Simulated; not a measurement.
# NaRb3Be2Se8, a composed functional: a self-consistent calculation at fixed positions

Program: an electronic-structure code (development build), plane waves with its own PAW datasets. The cell is a known structure type with other elements put in, at an estimated volume. It was generated, and needn't be a real material.

## Input

Lengths are in Å, energies in eV and positions fractional. Keys for the starting density, mixing and convergence are left out.

```yaml
crystal:
  lattice:
    - [6.648516, 0.0, 0.0]
    - [-3.324258, 5.757787, 0.0]
    - [0.0, 0.0, 8.653951]
  atoms:
    - { symbol: Na, position: [0.0, 0.0, 0.0] }
    - { symbol: Rb, position: [0.0, 0.0, 0.5] }
    - { symbol: Rb, position: [0.3333, 0.6667, 0.145] }
    - { symbol: Rb, position: [0.6667, 0.3333, 0.855] }
    - { symbol: Be, position: [0.3333, 0.6667, 0.743] }
    - { symbol: Be, position: [0.6667, 0.3333, 0.257] }
    - { symbol: Se, position: [0.3333, 0.6667, 0.542] }
    - { symbol: Se, position: [0.6667, 0.3333, 0.458] }
    - { symbol: Se, position: [0.188, 0.812, 0.827] }
    - { symbol: Se, position: [0.188, 0.376, 0.827] }
    - { symbol: Se, position: [0.624, 0.812, 0.827] }
    - { symbol: Se, position: [0.812, 0.188, 0.173] }
    - { symbol: Se, position: [0.376, 0.188, 0.173] }
    - { symbol: Se, position: [0.812, 0.624, 0.173] }
kpoints:
  mp_grid: { grid: [3, 3, 2], shift: [0.0, 0.0, 0.5] }
magnetization:
  spin_polarized: false
scf:
  occupations: { method: fermi_dirac }
  lower_state_search: "off"
hamiltonian:
  pseudopotentials: { kind: paw }
  xc: { exchange: r2scan, correlation: pbe }
basis:
  ecutwfc: 500
```

## Result

- Free energy: -55326.8882 eV per cell, -3951.9206 eV per atom (its zero depends on the PAW datasets)
- Energy extrapolated to zero smearing: -55326.6954 eV per cell
- Valence electrons: 168
- k-points at the start of the run: 6
- Spin: not polarised

Electrons near each atom are the smooth valence density's integral over a sphere (radii in Å: Na 1.40, Rb 1.40, Be 1.31, Se 1.40). The spheres may overlap, only waves up to 11 Å⁻¹ are summed, and the values aren't ionic charges.

| Atom | Electrons |
|---|---|
| Na 1 | 8.68 |
| Rb 2 | 7.45 |
| Rb 3 | 7.55 |
| Rb 4 | 7.55 |
| Be 5 | 5.28 |
| Be 6 | 5.28 |
| Se 7 | 15.10 |
| Se 8 | 15.10 |
| Se 9 | 15.16 |
| Se 10 | 15.16 |
| Se 11 | 15.16 |
| Se 12 | 15.16 |
| Se 13 | 15.16 |
| Se 14 | 15.16 |

Long-wave Fourier components of the smooth valence density, as its integral over the cell times exp(-iG·r), in electrons:

| h k l | d, Å | Re | Im |
|---|---|---|---|
| 0 0 1 | 8.654 | 23.3 | 0.00 |
| 0 1 0 | 5.758 | -6.29 | 0.00 |
| 1 0 0 | 5.758 | -6.29 | 0.00 |
| 1 -1 0 | 5.758 | -6.32 | 0.00 |
| 0 1 1 | 4.794 | -15.9 | 0.00 |
| 0 1 -1 | 4.794 | 38.5 | 0.00 |
| 1 0 1 | 4.794 | 38.5 | 0.00 |
| 1 0 -1 | 4.794 | -15.9 | 0.00 |
| 1 -1 1 | 4.794 | -15.9 | 0.00 |
| 1 -1 -1 | 4.794 | 38.5 | 0.00 |
| 0 0 2 | 4.327 | -13.8 | 0.00 |
| 0 1 2 | 3.459 | -0.57 | 0.00 |
| 0 1 -2 | 3.459 | 6.79 | 0.00 |
| 1 0 2 | 3.459 | 6.79 | 0.00 |

This state isn't known to be the ground state.
